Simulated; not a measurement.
# Eu4C2O6, a composed functional: a self-consistent calculation at fixed positions

Program: an electronic-structure code (development build), plane waves with its own PAW datasets. The cell is a known structure type with other elements put in, at an estimated volume. It was generated, and needn't be a real material.

## Input

Lengths are in Å, energies in eV and positions fractional. Keys for the starting density, mixing and convergence are left out.

```yaml
crystal:
  lattice:
    - [5.142231, 3.058838, 0.0]
    - [5.142231, -3.058838, 0.0]
    - [3.201861, 0.0, -6.919944]
  atoms:
    - { symbol: Eu, position: [0.6449, 0.7481, 0.1656] }
    - { symbol: Eu, position: [0.2519, 0.3551, 0.3344] }
    - { symbol: Eu, position: [0.3551, 0.2519, 0.8344] }
    - { symbol: Eu, position: [0.7481, 0.6449, 0.6656] }
    - { symbol: C, position: [0.0657, 0.9343, 0.75] }
    - { symbol: C, position: [0.9343, 0.0657, 0.25] }
    - { symbol: O, position: [0.3213, 0.6787, 0.75] }
    - { symbol: O, position: [0.6787, 0.3213, 0.25] }
    - { symbol: O, position: [0.0824, 0.2094, 0.6873] }
    - { symbol: O, position: [0.7906, 0.9176, 0.8127] }
    - { symbol: O, position: [0.9176, 0.7906, 0.3127] }
    - { symbol: O, position: [0.2094, 0.0824, 0.1873] }
kpoints:
  mp_grid: { grid: [4, 4, 3], shift: [0.0, 0.0, 0.0] }
magnetization:
  spin_polarized: false
scf:
  occupations: { method: fermi_dirac }
  lower_state_search: "off"
hamiltonian:
  pseudopotentials: { kind: paw }
  xc: { exchange: { rpw86: 0.67, b88: 0.33 }, correlation: pbesol }
basis:
  ecutwfc: 420
```

## Result

- Free energy: -39240.2957 eV per cell, -3270.0246 eV per atom (its zero depends on the PAW datasets)
- Energy extrapolated to zero smearing: -39239.2651 eV per cell
- Valence electrons: 112
- k-points at the start of the run: 17
- Spin: not polarised

Electrons near each atom are the smooth valence density's integral over a sphere (radii in Å: Eu 1.40, C 1.06, O 0.95). The spheres may overlap, only waves up to 11 Å⁻¹ are summed, and the values aren't ionic charges.

| Atom | Electrons |
|---|---|
| Eu 1 | 14.86 |
| Eu 2 | 14.86 |
| Eu 3 | 14.86 |
| Eu 4 | 14.86 |
| C 5 | 3.83 |
| C 6 | 3.83 |
| O 7 | 5.66 |
| O 8 | 5.66 |
| O 9 | 5.66 |
| O 10 | 5.66 |
| O 11 | 5.66 |
| O 12 | 5.66 |

Long-wave Fourier components of the smooth valence density, as its integral over the cell times exp(-iG·r), in electrons:

| h k l | d, Å | Re | Im |
|---|---|---|---|
| 0 1 0 | 5.117 | -3.48 | 0.00 |
| 1 0 0 | 5.117 | -3.48 | 0.00 |
| 1 1 0 | 4.667 | -29.2 | 0.00 |
| 0 1 1 | 4.659 | 7.74 | 0.00 |
| 1 0 1 | 4.659 | -7.74 | 0.00 |
| 0 1 -1 | 3.725 | 12.1 | 0.00 |
| 1 0 -1 | 3.725 | -12.1 | 0.00 |
| 1 1 2 | 3.594 | -31.7 | 0.00 |
| 0 0 2 | 3.460 | -49.1 | 0.00 |
| 0 1 2 | 3.232 | 21.5 | 0.00 |
| 1 0 2 | 3.232 | 21.5 | 0.00 |
| 1 -1 0 | 3.059 | 41.4 | 0.00 |
| 1 2 1 | 2.989 | -27.2 | 0.00 |
| 2 1 1 | 2.989 | 27.2 | 0.00 |

This state isn't known to be the ground state.
